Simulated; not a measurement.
# AlAs, PBE: a self-consistent calculation at fixed positions

Program: an electronic-structure code (development build), plane waves with its own PAW datasets. The cell is strained, with displaced atoms. It was generated, and needn't be a real material.

## Input

Lengths are in Å, energies in eV and positions fractional. Keys for the starting density, mixing and convergence are left out.

```yaml
crystal:
  lattice:
    - [-0.00485, 2.783446, 2.779486]
    - [2.740805, 0.029562, 2.745074]
    - [2.814654, 2.822883, -0.044288]
  atoms:
    - { symbol: Al, position: [0.007383, 0.006126, 0.959295] }
    - { symbol: As, position: [0.22068, 0.310102, 0.278746] }
kpoints:
  mp_grid: { grid: [6, 6, 6], shift: [0.0, 0.5, 0.0] }
magnetization:
  spin_polarized: false
scf:
  occupations: { method: fermi_dirac }
  lower_state_search: "off"
hamiltonian:
  pseudopotentials: { kind: paw }
  xc: pbe
basis:
  ecutwfc: 420
```

## Result

- Free energy: -5393.9422 eV per cell, -2696.9711 eV per atom (its zero depends on the PAW datasets)
- Energy extrapolated to zero smearing: -5393.9416 eV per cell
- Valence electrons: 18
- k-points at the start of the run: 108
- Spin: not polarised

Electrons near each atom are the smooth valence density's integral over a sphere (radii in Å: Al 1.40, As 1.40). The spheres may overlap, only waves up to 11 Å⁻¹ are summed, and the values aren't ionic charges.

| Atom | Electrons |
|---|---|
| Al 1 | 2.39 |
| As 2 | 14.44 |

Long-wave Fourier components of the smooth valence density, as its integral over the cell times exp(-iG·r), in electrons:

| h k l | d, Å | Re | Im |
|---|---|---|---|
| 0 0 1 | 3.276 | -1.28 | -10.4 |
| 1 0 0 | 3.215 | 2.58 | -10.5 |
| 1 1 1 | 3.207 | 4.48 | 9.94 |
| 0 1 0 | 3.162 | -3.29 | -9.80 |
| 1 0 1 | 2.788 | -9.28 | 0.02 |
| 1 1 0 | 2.784 | -9.08 | 1.83 |
| 0 1 1 | 2.779 | -7.79 | 5.16 |
| 1 0 -1 | 1.995 | 6.50 | 2.55 |
| 1 1 2 | 1.993 | 5.94 | -3.76 |
| 0 1 -1 | 1.973 | 6.64 | -1.31 |
| 2 1 1 | 1.967 | 6.84 | -1.33 |
| 1 -1 0 | 1.944 | 5.71 | 3.66 |
| 1 2 1 | 1.939 | 4.94 | -4.70 |
| 0 1 2 | 1.702 | 3.86 | 4.32 |

This state isn't known to be the ground state.
